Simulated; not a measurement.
# Cu2ZnSnS4, PBE with spin-orbit coupling: a self-consistent calculation at fixed positions

Program: an electronic-structure code (development build), plane waves with its own PAW datasets. The cell is strained, with displaced atoms. It was generated, and needn't be a real material.

## Input

Lengths are in Å, energies in eV and positions fractional. Keys for the starting density, mixing and convergence are left out.

```yaml
crystal:
  lattice:
    - [0.14103, 5.509041, -0.01737]
    - [5.408743, 0.14103, 0.166222]
    - [2.608952, 2.842375, -5.347245]
  atoms:
    - { symbol: Cu, position: [0.002689, 0.024016, 0.991647], spin: 1, spin_axis: [0.39566, 0.43107, -0.81095] }
    - { symbol: Cu, position: [0.767313, 0.232984, 0.495789], spin: 1, spin_axis: [0.39566, 0.43107, -0.81095] }
    - { symbol: Zn, position: [0.248164, 0.743399, 0.499436] }
    - { symbol: Sn, position: [0.503631, 0.495659, 0.986792] }
    - { symbol: S, position: [0.365445, 0.867206, 0.759374] }
    - { symbol: S, position: [0.110709, 0.104965, 0.264058] }
    - { symbol: S, position: [0.863807, 0.395608, 0.751403] }
    - { symbol: S, position: [0.641054, 0.619875, 0.253105] }
kpoints:
  mp_grid: { grid: [4, 4, 4], shift: [0.5, 0.0, 0.5] }
magnetization:
  noncollinear: true
  spin_orbit: true
scf:
  occupations: { method: fermi_dirac }
hamiltonian:
  pseudopotentials: { kind: paw_fr }
  xc: pbe
basis:
  ecutwfc: 420
```

## Result

- Free energy: -26207.1992 eV per cell, -3275.8999 eV per atom (its zero depends on the PAW datasets)
- Energy extrapolated to zero smearing: -26207.1982 eV per cell
- Valence electrons: 88
- k-points at the start of the run: 64
- Spin: spinor wavefunctions, with every site's spin moment under 0.01 μB

Electrons near each atom are the smooth valence density's integral over a sphere (radii in Å: Cu 1.40, Zn 1.40, Sn 1.40, S 1.32). The spheres may overlap, only waves up to 11 Å⁻¹ are summed, and the values aren't ionic charges.

| Atom | Electrons |
|---|---|
| Cu 1 | 18.62 |
| Cu 2 | 18.70 |
| Zn 3 | 11.43 |
| Sn 4 | 12.63 |
| S 5 | 5.48 |
| S 6 | 5.51 |
| S 7 | 5.67 |
| S 8 | 5.39 |

Long-wave Fourier components of the smooth valence density, as its integral over the cell times exp(-iG·r), in electrons:

| h k l | d, Å | Re | Im |
|---|---|---|---|
| 0 0 1 | 5.414 | 0.66 | 1.32 |
| 0 1 0 | 4.952 | 7.01 | -8.63 |
| 1 0 1 | 4.923 | 4.72 | -7.38 |
| 1 0 0 | 4.889 | 8.59 | 7.28 |
| 0 1 1 | 4.715 | 3.96 | 3.37 |
| 1 1 1 | 3.957 | 0.16 | -2.15 |
| 1 -1 0 | 3.756 | 0.40 | 3.98 |
| 1 1 0 | 3.256 | 47.9 | -14.0 |
| 1 -1 1 | 3.159 | 45.9 | -11.4 |
| 1 1 2 | 3.137 | 46.9 | 13.1 |
| 0 1 -1 | 3.089 | 5.47 | 4.41 |
| 1 0 2 | 3.030 | 7.64 | 6.00 |
| 1 -1 -1 | 3.018 | 44.6 | 6.82 |
| 1 0 -1 | 3.006 | 4.00 | -5.86 |

This state isn't known to be the ground state.
